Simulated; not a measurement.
# ScNi2Rh, PBE: a self-consistent calculation at fixed positions

Program: an electronic-structure code (development build), plane waves with its own PAW datasets. The cell is a known structure type with other elements put in, then strained and with its atoms displaced. It was generated, and needn't be a real material.

## Input

Lengths are in Å, energies in eV and positions fractional. Keys for the starting density, mixing and convergence are left out.

```yaml
crystal:
  lattice:
    - [-0.001042, 2.876144, 2.87756]
    - [2.87692, 0.000663, 2.875856]
    - [2.877708, 2.875227, -0.000125]
  atoms:
    - { symbol: Sc, position: [0.501758, 0.483621, 0.509746] }
    - { symbol: Ni, position: [0.213905, 0.271347, 0.245529] }
    - { symbol: Ni, position: [0.725565, 0.744537, 0.777628] }
    - { symbol: Rh, position: [0.003929, 0.024998, 0.988771] }
kpoints:
  mp_grid: { grid: [5, 5, 5], shift: [0.0, 0.0, 0.0] }
magnetization:
  spin_polarized: false
scf:
  occupations: { method: fermi_dirac }
  lower_state_search: "off"
hamiltonian:
  pseudopotentials: { kind: paw }
  xc: pbe
basis:
  ecutwfc: 420
```

## Result

- Free energy: -20218.6139 eV per cell, -5054.6535 eV per atom (its zero depends on the PAW datasets)
- Energy extrapolated to zero smearing: -20218.5592 eV per cell
- Valence electrons: 64
- k-points at the start of the run: 63
- Spin: not polarised

Electrons near each atom are the smooth valence density's integral over a sphere (radii in Å: Sc 1.40, Ni 1.38, Rh 1.40). The spheres may overlap, only waves up to 11 Å⁻¹ are summed, and the values aren't ionic charges.

| Atom | Electrons |
|---|---|
| Sc 1 | 10.21 |
| Ni 2 | 18.13 |
| Ni 3 | 18.13 |
| Rh 4 | 16.68 |

Long-wave Fourier components of the smooth valence density, as its integral over the cell times exp(-iG·r), in electrons:

| h k l | d, Å | Re | Im |
|---|---|---|---|
| 1 0 0 | 3.323 | 5.70 | -0.01 |
| 0 0 1 | 3.322 | 7.53 | 1.04 |
| 1 1 1 | 3.321 | 3.08 | -1.61 |
| 0 1 0 | 3.321 | 2.16 | -2.42 |
| 0 1 1 | 2.878 | -10.1 | 2.65 |
| 1 1 0 | 2.877 | -10.1 | -5.07 |
| 1 0 1 | 2.875 | -9.80 | -3.09 |
| 1 0 -1 | 2.035 | 31.4 | 5.07 |
| 2 1 1 | 2.034 | 31.4 | 4.55 |
| 1 -1 0 | 2.034 | 31.4 | 5.45 |
| 1 1 2 | 2.034 | 31.9 | -0.51 |
| 1 2 1 | 2.034 | 31.9 | -0.89 |
| 0 1 -1 | 2.033 | 31.6 | -0.39 |
| 1 -1 -1 | 1.736 | 1.59 | 0.35 |

This state isn't known to be the ground state.
